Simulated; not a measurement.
# Tm3SiMn3Ga2, LDA: a self-consistent calculation at fixed positions

Program: an electronic-structure code (development build), plane waves with its own PAW datasets. The cell matches entry 1532930 of the Crystallography Open Database, at 0.963 times its volume per atom.

## Input

Lengths are in Å, energies in eV and positions fractional. Keys for the starting density, mixing and convergence are left out.

```yaml
crystal:
  lattice:
    - [6.79003112, 0.0, 0.0]
    - [-3.39501556, 5.88033485, 0.0]
    - [0.0, 0.0, 4.13722769]
  atoms:
    - { symbol: Tm, position: [0.568, 0.0, 0.5] }
    - { symbol: Tm, position: [0.432, 0.432, 0.5] }
    - { symbol: Tm, position: [0.0, 0.568, 0.5] }
    - { symbol: Si, position: [0.0, 0.0, 0.5] }
    - { symbol: Mn, position: [0.242, 0.0, 0.0] }
    - { symbol: Mn, position: [0.758, 0.758, 0.0] }
    - { symbol: Mn, position: [0.0, 0.242, 0.0] }
    - { symbol: Ga, position: [0.3333, 0.6667, 0.0] }
    - { symbol: Ga, position: [0.6667, 0.3333, 0.0] }
kpoints:
  mp_grid: { grid: [3, 3, 4], shift: [0.0, 0.0, 0.0] }
magnetization:
  spin_polarized: false
scf:
  occupations: { method: cold, width: 0.2878 }
  lower_state_search: "off"
hamiltonian:
  pseudopotentials: { kind: paw }
  xc: lda
basis:
  ecutwfc: 420
```

## Result

- Free energy: -57591.4404 eV per cell, -6399.0489 eV per atom (its zero depends on the PAW datasets)
- Energy extrapolated to zero smearing: -57591.6350 eV per cell
- Valence electrons: 144
- k-points at the start of the run: 12
- Spin: not polarised

Electrons near each atom are the smooth valence density's integral over a sphere (radii in Å: Tm 1.40, Si 1.40, Mn 1.40, Ga 1.40). The spheres may overlap, only waves up to 11 Å⁻¹ are summed, and the values aren't ionic charges.

| Atom | Electrons |
|---|---|
| Tm 1 | 20.98 |
| Tm 2 | 20.98 |
| Tm 3 | 20.98 |
| Si 4 | 3.31 |
| Mn 5 | 14.40 |
| Mn 6 | 14.40 |
| Mn 7 | 14.40 |
| Ga 8 | 12.29 |
| Ga 9 | 12.29 |

Long-wave Fourier components of the smooth valence density, as its integral over the cell times exp(-iG·r), in electrons:

| h k l | d, Å | Re | Im |
|---|---|---|---|
| 1 -1 0 | 5.880 | -10.7 | 0.00 |
| 1 0 0 | 5.880 | -10.6 | 0.00 |
| 0 1 0 | 5.880 | -10.6 | 0.00 |
| 0 0 1 | 4.137 | 0.64 | 0.00 |
| 2 -1 0 | 3.395 | -8.75 | -5.47 |
| 1 -2 0 | 3.395 | -8.75 | 5.47 |
| 1 1 0 | 3.395 | -8.75 | 5.47 |
| 1 -1 1 | 3.384 | 14.9 | 0.00 |
| 1 -1 -1 | 3.384 | 14.9 | 0.00 |
| 0 1 1 | 3.384 | 14.9 | 0.00 |
| 0 1 -1 | 3.384 | 14.9 | 0.00 |
| 1 0 1 | 3.384 | 14.9 | 0.00 |
| 1 0 -1 | 3.384 | 14.9 | 0.00 |
| 2 -2 0 | 2.940 | 17.9 | 0.00 |

This state isn't known to be the ground state.
